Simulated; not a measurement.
# CdNi3N, a composed functional: a self-consistent calculation at fixed positions

Program: an electronic-structure code (development build), plane waves with its own PAW datasets. The cell matches entry 1563188 of the Crystallography Open Database, at 0.992 times its volume per atom.

## Input

Lengths are in Å, energies in eV and positions fractional. Keys for the starting density, mixing and convergence are left out.

```yaml
crystal:
  lattice:
    - [3.837942, 0.0, 0.0]
    - [0.0, 3.837942, 0.0]
    - [0.0, 0.0, 3.837942]
  atoms:
    - { symbol: Cd, position: [0.0, 0.0, 0.0] }
    - { symbol: Ni, position: [0.0, 0.5, 0.5] }
    - { symbol: Ni, position: [0.5, 0.0, 0.5] }
    - { symbol: Ni, position: [0.5, 0.5, 0.0] }
    - { symbol: "N", position: [0.5, 0.5, 0.5] }
kpoints:
  mp_grid: { grid: [5, 5, 5], shift: [0.0, 0.0, 0.0] }
magnetization:
  spin_polarized: false
scf:
  occupations: { method: fermi_dirac }
  lower_state_search: "off"
hamiltonian:
  pseudopotentials: { kind: paw }
  xc: { exchange: { pbe: 0.64, slater: 0.36 }, correlation: lda }
basis:
  ecutwfc: 420
```

## Result

- Free energy: -26130.6615 eV per cell, -5226.1323 eV per atom (its zero depends on the PAW datasets)
- Energy extrapolated to zero smearing: -26130.6084 eV per cell
- Valence electrons: 79
- k-points at the start of the run: 10
- Spin: not polarised

Electrons near each atom are the smooth valence density's integral over a sphere (radii in Å: Cd 1.40, Ni 1.38, N 1.02). The spheres may overlap, only waves up to 11 Å⁻¹ are summed, and the values aren't ionic charges.

| Atom | Electrons |
|---|---|
| Cd 1 | 19.04 |
| Ni 2 | 18.19 |
| Ni 3 | 18.19 |
| Ni 4 | 18.19 |
| N 5 | 5.06 |

Long-wave Fourier components of the smooth valence density, as its integral over the cell times exp(-iG·r), in electrons:

| h k l | d, Å | Re | Im |
|---|---|---|---|
| 0 0 1 | 3.838 | -3.43 | 0.00 |
| 0 1 0 | 3.838 | -3.43 | 0.00 |
| 1 0 0 | 3.838 | -3.43 | 0.00 |
| 0 1 1 | 2.714 | 2.57 | 0.00 |
| 0 1 -1 | 2.714 | 2.57 | 0.00 |
| 1 0 1 | 2.714 | 2.57 | 0.00 |
| 1 0 -1 | 2.714 | 2.57 | 0.00 |
| 1 1 0 | 2.714 | 2.57 | 0.00 |
| 1 -1 0 | 2.714 | 2.57 | 0.00 |
| 1 1 1 | 2.216 | 42.1 | 0.00 |
| 1 1 -1 | 2.216 | 42.1 | 0.00 |
| 1 -1 1 | 2.216 | 42.1 | 0.00 |
| 1 -1 -1 | 2.216 | 42.1 | 0.00 |
| 0 0 2 | 1.919 | 41.1 | 0.00 |

This state isn't known to be the ground state.
